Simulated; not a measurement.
# Pb3Ca, PBE with spin-orbit coupling: a self-consistent calculation at fixed positions

Program: an electronic-structure code (development build), plane waves with its own PAW datasets. The cell is a crystal's, with a point defect. It was generated, and needn't be a real material.

## Input

Lengths are in Å, energies in eV and positions fractional. Keys for the starting density, mixing and convergence are left out.

```yaml
crystal:
  lattice:
    - [4.996427, -0.007644, -0.006704]
    - [-0.007644, 4.966469, -0.067878]
    - [-0.006704, -0.067878, 4.77219]
  atoms:
    - { symbol: Pb, position: [0.99727, 0.027804, 0.993326] }
    - { symbol: Pb, position: [0.986344, 0.501129, 0.498994] }
    - { symbol: Pb, position: [0.525585, 0.007722, 0.494245] }
    - { symbol: Ca, position: [0.501099, 0.51302, 0.98659] }
kpoints:
  mp_grid: { grid: [4, 4, 4], shift: [0.5, 0.5, 0.0] }
magnetization:
  noncollinear: true
  spin_orbit: true
scf:
  occupations: { method: fermi_dirac, width: 0.0129 }
hamiltonian:
  pseudopotentials: { kind: paw_fr }
  xc: pbe
basis:
  ecutwfc: 420
```

## Result

- Free energy: -37653.5322 eV per cell, -9413.3831 eV per atom (its zero depends on the PAW datasets)
- Energy extrapolated to zero smearing: -37653.5316 eV per cell
- Valence electrons: 52
- k-points at the start of the run: 32
- Spin: spinor wavefunctions, with every site's spin moment under 0.01 μB

Electrons near each atom are the smooth valence density's integral over a sphere (radii in Å: Pb 1.40, Ca 1.40). The spheres may overlap, only waves up to 11 Å⁻¹ are summed, and the values aren't ionic charges.

| Atom | Electrons |
|---|---|
| Pb 1 | 12.06 |
| Pb 2 | 12.07 |
| Pb 3 | 12.07 |
| Ca 4 | 8.41 |

Long-wave Fourier components of the smooth valence density, as its integral over the cell times exp(-iG·r), in electrons:

| h k l | d, Å | Re | Im |
|---|---|---|---|
| 1 0 0 | 4.996 | 3.31 | 2.92 |
| 0 1 0 | 4.965 | 3.05 | -1.71 |
| 0 0 1 | 4.771 | -3.16 | 0.63 |
| 1 -1 0 | 3.527 | -2.56 | 2.29 |
| 1 1 0 | 3.516 | -2.39 | -0.80 |
| 0 1 -1 | 3.489 | 2.34 | -0.21 |
| 1 0 -1 | 3.455 | 2.30 | -1.99 |
| 1 0 1 | 3.446 | 2.38 | -1.81 |
| 0 1 1 | 3.393 | 2.30 | -1.05 |
| 1 -1 1 | 2.861 | 26.3 | 2.65 |
| 1 1 -1 | 2.860 | 26.2 | -3.54 |
| 1 -1 -1 | 2.812 | 26.0 | 0.56 |
| 1 1 1 | 2.802 | 25.8 | -1.42 |
| 2 0 0 | 2.498 | 22.3 | -0.77 |

This state isn't known to be the ground state.
